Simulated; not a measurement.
# InAg2Se4, HSE06: a self-consistent calculation at fixed positions

Program: an electronic-structure code (development build), plane waves with its own PAW datasets. The cell is a crystal's, with a point defect. It was generated, and needn't be a real material.

## Input

Lengths are in Å, energies in eV and positions fractional. Keys for the starting density, mixing and convergence are left out.

```yaml
crystal:
  lattice:
    - [-0.018128, 5.66214, 7.1e-05]
    - [6.20991, -0.018128, -0.112581]
    - [3.203757, 2.821938, -5.62574]
  atoms:
    - { symbol: In, position: [0.26827, 0.758202, 0.49652] }
    - { symbol: Ag, position: [0.946784, 0.054208, 0.98341] }
    - { symbol: Ag, position: [0.751734, 0.252656, 0.532362] }
    - { symbol: Se, position: [0.332676, 0.355709, 0.769396] }
    - { symbol: Se, position: [0.623315, 0.124118, 0.269787] }
    - { symbol: Se, position: [0.864445, 0.86158, 0.788347] }
    - { symbol: Se, position: [0.157569, 0.648166, 0.21313] }
kpoints:
  mp_grid: { grid: [2, 2, 2], shift: [0, 0, 0] }
magnetization:
  spin_polarized: false
scf:
  occupations: { method: fermi_dirac }
hamiltonian:
  pseudopotentials: { kind: paw }
  xc: hse06
basis:
  ecutwfc: 420
```

## Result

The hybrid ran on the mesh above. Its free energy and density were then corrected to a 4×4×3 mesh, by adding the change that a PBE run showed between the two meshes.

- Free energy: -42670.1324 eV per cell, -6095.7332 eV per atom (its zero depends on the PAW datasets)
- Valence electrons: 115
- k-points at the start of the run: 8
- Spin: not polarised

Electrons near each atom are the smooth valence density's integral over a sphere (radii in Å: In 1.40, Ag 1.40, Se 1.40). The spheres may overlap, only waves up to 11 Å⁻¹ are summed, and the values aren't ionic charges.

| Atom | Electrons |
|---|---|
| In 1 | 11.56 |
| Ag 2 | 18.39 |
| Ag 3 | 18.09 |
| Se 4 | 15.14 |
| Se 5 | 15.14 |
| Se 6 | 14.98 |
| Se 7 | 14.81 |

Long-wave Fourier components of the smooth valence density, as its integral over the cell times exp(-iG·r), in electrons:

| h k l | d, Å | Re | Im |
|---|---|---|---|
| 0 0 1 | 5.567 | -3.90 | 4.80 |
| 0 1 1 | 5.510 | 19.0 | 5.16 |
| 0 1 0 | 5.337 | 17.7 | -10.4 |
| 1 0 1 | 5.047 | 16.5 | 2.87 |
| 1 0 0 | 5.047 | 14.1 | 7.78 |
| 1 -1 0 | 4.196 | -12.9 | 12.3 |
| 1 1 1 | 4.170 | -8.56 | 1.18 |
| 1 -1 -1 | 3.392 | 36.9 | -36.0 |
| 1 1 2 | 3.379 | 30.4 | -49.5 |
| 1 -1 1 | 3.311 | 32.9 | 51.9 |
| 1 1 0 | 3.298 | 32.5 | 42.5 |
| 0 1 2 | 3.239 | 10.3 | 1.45 |
| 0 1 -1 | 3.134 | 5.62 | 4.68 |
| 1 0 2 | 3.104 | 9.18 | 10.9 |

This state isn't known to be the ground state.
